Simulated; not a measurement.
# Bi2Gd2Te2Pb2F2Br2, r2SCAN: a self-consistent calculation at fixed positions

Program: an electronic-structure code (development build), plane waves with its own PAW datasets. The cell is a stack of two films. It was generated, and needn't be a real material.

## Input

Lengths are in Å, energies in eV and positions fractional. Keys for the starting density, mixing and convergence are left out.

```yaml
crystal:
  lattice:
    - [4.367056, -0.012027, 0.007578]
    - [0.012027, -4.343118, -0.001385]
    - [0.031369, 0.005732, 17.994129]
  atoms:
    - { symbol: Bi, position: [0.8587, 0.43131, 0.268587] }
    - { symbol: Bi, position: [0.335735, 0.957229, 0.267904] }
    - { symbol: Gd, position: [0.351832, 0.45229, 0.430941] }
    - { symbol: Gd, position: [0.824986, 0.95786, 0.118517] }
    - { symbol: Te, position: [0.333616, 0.453781, 0.073485] }
    - { symbol: Te, position: [0.822085, 0.950661, 0.475352] }
    - { symbol: Pb, position: [0.107124, 0.465081, 0.941231] }
    - { symbol: Pb, position: [0.632698, 0.975747, 0.776343] }
    - { symbol: F, position: [0.630486, 0.472751, 0.857585] }
    - { symbol: F, position: [0.121342, 0.959219, 0.852376] }
    - { symbol: Br, position: [0.105978, 0.450414, 0.718966] }
    - { symbol: Br, position: [0.611103, 0.945195, 0.597556] }
kpoints:
  mp_grid: { grid: [4, 4, 1], shift: [0.0, 0.5, 0.0] }
magnetization:
  spin_polarized: false
scf:
  occupations: { method: fermi_dirac, width: 0.0114 }
  lower_state_search: standard
hamiltonian:
  pseudopotentials: { kind: paw }
  xc: r2scan
basis:
  ecutwfc: 500
```

## Result

- Free energy: -88542.7876 eV per cell, -7378.5656 eV per atom (its zero depends on the PAW datasets)
- Energy extrapolated to zero smearing: -88542.7872 eV per cell
- Valence electrons: 154
- k-points at the start of the run: 8
- Spin: not polarised

Electrons near each atom are the smooth valence density's integral over a sphere (radii in Å: Bi 1.40, Gd 1.40, Te 1.40, Pb 1.40, F 0.96, Br 1.40). The spheres may overlap, only waves up to 11 Å⁻¹ are summed, and the values aren't ionic charges.

| Atom | Electrons |
|---|---|
| Bi 1 | 12.95 |
| Bi 2 | 12.95 |
| Gd 3 | 15.82 |
| Gd 4 | 15.84 |
| Te 5 | 14.36 |
| Te 6 | 14.28 |
| Pb 7 | 11.92 |
| Pb 8 | 11.69 |
| F 9 | 6.68 |
| F 10 | 6.68 |
| Br 11 | 6.09 |
| Br 12 | 6.17 |

Long-wave Fourier components of the smooth valence density, as its integral over the cell times exp(-iG·r), in electrons:

| h k l | d, Å | Re | Im |
|---|---|---|---|
| 0 0 1 | 17.994 | 8.78 | -17.9 |
| 0 0 2 | 8.997 | -1.54 | 12.6 |
| 0 0 3 | 5.998 | -22.6 | -16.7 |
| 0 0 4 | 4.498 | 7.85 | -4.99 |
| 1 0 0 | 4.367 | 0.18 | 1.99 |
| 0 1 0 | 4.343 | 0.21 | -1.96 |
| 1 0 1 | 4.247 | 4.96 | -9.47 |
| 1 0 -1 | 4.240 | 13.3 | -5.79 |
| 0 1 -1 | 4.223 | -8.40 | -6.34 |
| 0 1 1 | 4.221 | -13.3 | 0.73 |
| 1 0 2 | 3.934 | 13.4 | -8.70 |
| 1 0 -2 | 3.923 | -8.51 | -7.98 |
| 0 1 -2 | 3.912 | -18.5 | 14.1 |
| 0 1 2 | 3.910 | -10.3 | -15.5 |

This state isn't known to be the ground state.
